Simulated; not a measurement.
# TeClSe3Ni3, a composed functional: a self-consistent calculation at fixed positions

Program: an electronic-structure code (development build), plane waves with its own PAW datasets. The cell is a known structure type with other elements put in, then strained and with its atoms displaced. It was generated, and needn't be a real material.

## Input

Lengths are in Å, energies in eV and positions fractional. Keys for the starting density, mixing and convergence are left out.

```yaml
crystal:
  lattice:
    - [3.794665, 2.174372, 3.569301]
    - [-3.822606, 2.202368, 3.581804]
    - [0.010275, -4.074342, 3.390211]
  atoms:
    - { symbol: Te, position: [0.184391, 0.304136, 0.267511] }
    - { symbol: Cl, position: [0.532078, 0.575773, 0.548127] }
    - { symbol: Se, position: [0.011155, 0.449655, 0.934848] }
    - { symbol: Se, position: [0.024921, 0.956079, 0.438909] }
    - { symbol: Se, position: [0.448661, 0.964011, 0.038377] }
    - { symbol: Ni, position: [0.766528, 0.197925, 0.800022] }
    - { symbol: Ni, position: [0.786828, 0.794864, 0.185057] }
    - { symbol: Ni, position: [0.22922, 0.783012, 0.730921] }
kpoints:
  mp_grid: { grid: [3, 3, 4], shift: [0.0, 0.0, 0.0] }
magnetization:
  spin_polarized: false
scf:
  occupations: { method: cold, width: 0.121 }
  lower_state_search: "off"
hamiltonian:
  pseudopotentials: { kind: paw }
  xc: { exchange: r2scan, correlation: pbe }
basis:
  ecutwfc: 500
```

## Result

- Free energy: -42042.2891 eV per cell, -5255.2861 eV per atom (its zero depends on the PAW datasets)
- Energy extrapolated to zero smearing: -42042.2899 eV per cell
- Valence electrons: 125
- k-points at the start of the run: 19
- Spin: not polarised

Electrons near each atom are the smooth valence density's integral over a sphere (radii in Å: Te 1.40, Cl 1.28, Se 1.40, Ni 1.38). The spheres may overlap, only waves up to 11 Å⁻¹ are summed, and the values aren't ionic charges.

| Atom | Electrons |
|---|---|
| Te 1 | 14.48 |
| Cl 2 | 6.29 |
| Se 3 | 15.54 |
| Se 4 | 15.53 |
| Se 5 | 15.22 |
| Ni 6 | 17.34 |
| Ni 7 | 17.56 |
| Ni 8 | 17.86 |

Long-wave Fourier components of the smooth valence density, as its integral over the cell times exp(-iG·r), in electrons:

| h k l | d, Å | Re | Im |
|---|---|---|---|
| 0 1 0 | 5.631 | 17.7 | 9.09 |
| 1 0 0 | 5.591 | 21.8 | -2.57 |
| 0 0 1 | 5.245 | 16.1 | 2.49 |
| 1 1 0 | 4.148 | -1.52 | -2.38 |
| 1 0 1 | 4.033 | -3.89 | 7.35 |
| 0 1 1 | 4.033 | 1.48 | -11.3 |
| 1 -1 0 | 3.808 | -12.8 | 9.19 |
| 0 1 -1 | 3.669 | -7.65 | 0.44 |
| 1 0 -1 | 3.646 | -8.34 | 11.7 |
| 1 1 1 | 3.509 | -30.9 | 40.8 |
| 1 -1 1 | 3.089 | -28.1 | -40.5 |
| 1 -1 -1 | 3.075 | -32.6 | 56.4 |
| 1 1 -1 | 3.047 | -37.4 | -44.6 |
| 0 2 0 | 2.816 | -11.9 | 23.5 |

This state isn't known to be the ground state.
